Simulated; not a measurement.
# CoC2N2S2, PBE: a self-consistent calculation at fixed positions

Program: an electronic-structure code (development build), plane waves with its own PAW datasets. The cell matches entry 4330304 of the Crystallography Open Database, at 0.997 times its volume per atom.

## Input

Lengths are in Å, energies in eV and positions fractional. Keys for the starting density, mixing and convergence are left out.

```yaml
crystal:
  lattice:
    - [0.0, 3.720677, 0.0]
    - [5.291744, -1.860338, 0.0]
    - [1.683316, 0.0, -5.924243]
  atoms:
    - { symbol: Co, position: [0.0, 0.0, 0.0] }
    - { symbol: C, position: [0.76443, 0.52886, 0.78138] }
    - { symbol: C, position: [0.23557, 0.47114, 0.21862] }
    - { symbol: "N", position: [0.86195, 0.7239, 0.82706] }
    - { symbol: "N", position: [0.13805, 0.2761, 0.17294] }
    - { symbol: S, position: [0.61852, 0.23704, 0.73194] }
    - { symbol: S, position: [0.38148, 0.76296, 0.26806] }
kpoints:
  mp_grid: { grid: [5, 4, 3], shift: [0.0, 0.5, 0.5] }
magnetization:
  spin_polarized: false
scf:
  occupations: { method: fermi_dirac, width: 0.0543 }
  lower_state_search: "off"
hamiltonian:
  pseudopotentials: { kind: paw }
  xc: pbe
basis:
  ecutwfc: 420
```

## Result

- Free energy: -8197.7878 eV per cell, -1171.1125 eV per atom (its zero depends on the PAW datasets)
- Energy extrapolated to zero smearing: -8197.7548 eV per cell
- Valence electrons: 47
- k-points at the start of the run: 30
- Spin: not polarised

Electrons near each atom are the smooth valence density's integral over a sphere (radii in Å: Co 1.39, C 1.06, N 1.02, S 1.32). The spheres may overlap, only waves up to 11 Å⁻¹ are summed, and the values aren't ionic charges.

| Atom | Electrons |
|---|---|
| Co 1 | 16.49 |
| C 2 | 4.95 |
| C 3 | 4.95 |
| N 4 | 5.39 |
| N 5 | 5.39 |
| S 6 | 5.60 |
| S 7 | 5.60 |

Long-wave Fourier components of the smooth valence density, as its integral over the cell times exp(-iG·r), in electrons:

| h k l | d, Å | Re | Im |
|---|---|---|---|
| 0 0 1 | 5.924 | 19.9 | 0.00 |
| 0 1 0 | 5.090 | 8.06 | 0.00 |
| 0 1 1 | 4.519 | 12.5 | 0.00 |
| 1 -1 0 | 3.495 | 14.1 | 0.00 |
| 1 0 0 | 3.495 | 14.1 | 0.00 |
| 0 1 -1 | 3.426 | 12.8 | 0.00 |
| 1 -1 -1 | 3.142 | 2.46 | 0.00 |
| 1 0 1 | 3.142 | 2.46 | 0.00 |
| 0 0 2 | 2.962 | -0.13 | 0.00 |
| 0 1 2 | 2.932 | 9.84 | 0.00 |
| 1 0 -1 | 2.893 | 26.5 | 0.00 |
| 1 -1 1 | 2.893 | 26.5 | 0.00 |
| 0 2 1 | 2.612 | 14.0 | 0.00 |
| 0 2 0 | 2.545 | 5.51 | 0.00 |

This state isn't known to be the ground state.
